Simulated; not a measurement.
# KYO2, r2SCAN: a self-consistent calculation at fixed positions

Program: an electronic-structure code (development build), plane waves with its own PAW datasets. The cell is a known structure type with other elements put in, then strained and with its atoms displaced. It was generated, and needn't be a real material.

## Input

Lengths are in Å, energies in eV and positions fractional. Keys for the starting density, mixing and convergence are left out.

```yaml
crystal:
  lattice:
    - [3.570834, 0.000879, -0.000542]
    - [-1.784656, 3.135048, 0.012161]
    - [-1.786078, 1.067864, 6.081103]
  atoms:
    - { symbol: K, position: [0.950499, 0.976854, 0.01034] }
    - { symbol: "Y", position: [0.488309, 0.515421, 0.489679] }
    - { symbol: O, position: [0.195662, 0.687001, 0.710684] }
    - { symbol: O, position: [0.71614, 0.190555, 0.295486] }
kpoints:
  mp_grid: { grid: [6, 6, 3], shift: [0.0, 0.0, 0.0] }
magnetization:
  spin_polarized: false
scf:
  occupations: { method: gaussian, width: 0.2396 }
  lower_state_search: "off"
hamiltonian:
  pseudopotentials: { kind: paw }
  xc: r2scan
basis:
  ecutwfc: 500
```

## Result

- Free energy: -6545.7207 eV per cell, -1636.4302 eV per atom (its zero depends on the PAW datasets)
- Energy extrapolated to zero smearing: -6545.7207 eV per cell
- Valence electrons: 32
- k-points at the start of the run: 56
- Spin: not polarised

Electrons near each atom are the smooth valence density's integral over a sphere (radii in Å: K 1.40, Y 1.40, O 0.95). The spheres may overlap, only waves up to 11 Å⁻¹ are summed, and the values aren't ionic charges.

| Atom | Electrons |
|---|---|
| K 1 | 7.92 |
| Y 2 | 8.83 |
| O 3 | 5.63 |
| O 4 | 5.68 |

Long-wave Fourier components of the smooth valence density, as the integral over the cell of the density times exp(-iG·r), in electrons:

| h k l | d, Å | Re | Im |
|---|---|---|---|
| 0 0 1 | 6.077 | -4.22 | -0.95 |
| 0 1 0 | 3.086 | -0.30 | 1.23 |
| 1 0 0 | 3.061 | 0.18 | 1.37 |
| 1 -1 -1 | 3.060 | 1.72 | 0.43 |
| 0 0 2 | 3.038 | 2.38 | 0.34 |
| 0 1 1 | 2.972 | 1.95 | -2.93 |
| 1 0 -1 | 2.935 | 1.21 | -0.74 |
| 1 -1 0 | 2.933 | 0.91 | 2.66 |
| 0 1 -1 | 2.574 | 15.8 | 3.35 |
| 1 0 1 | 2.570 | 16.0 | 3.64 |
| 1 -1 -2 | 2.569 | 15.7 | 0.92 |
| 0 1 2 | 2.386 | 3.66 | 1.27 |
| 1 0 -2 | 2.359 | 2.85 | 2.92 |
| 1 -1 1 | 2.358 | 2.43 | -0.81 |

This state isn't known to be the ground state.
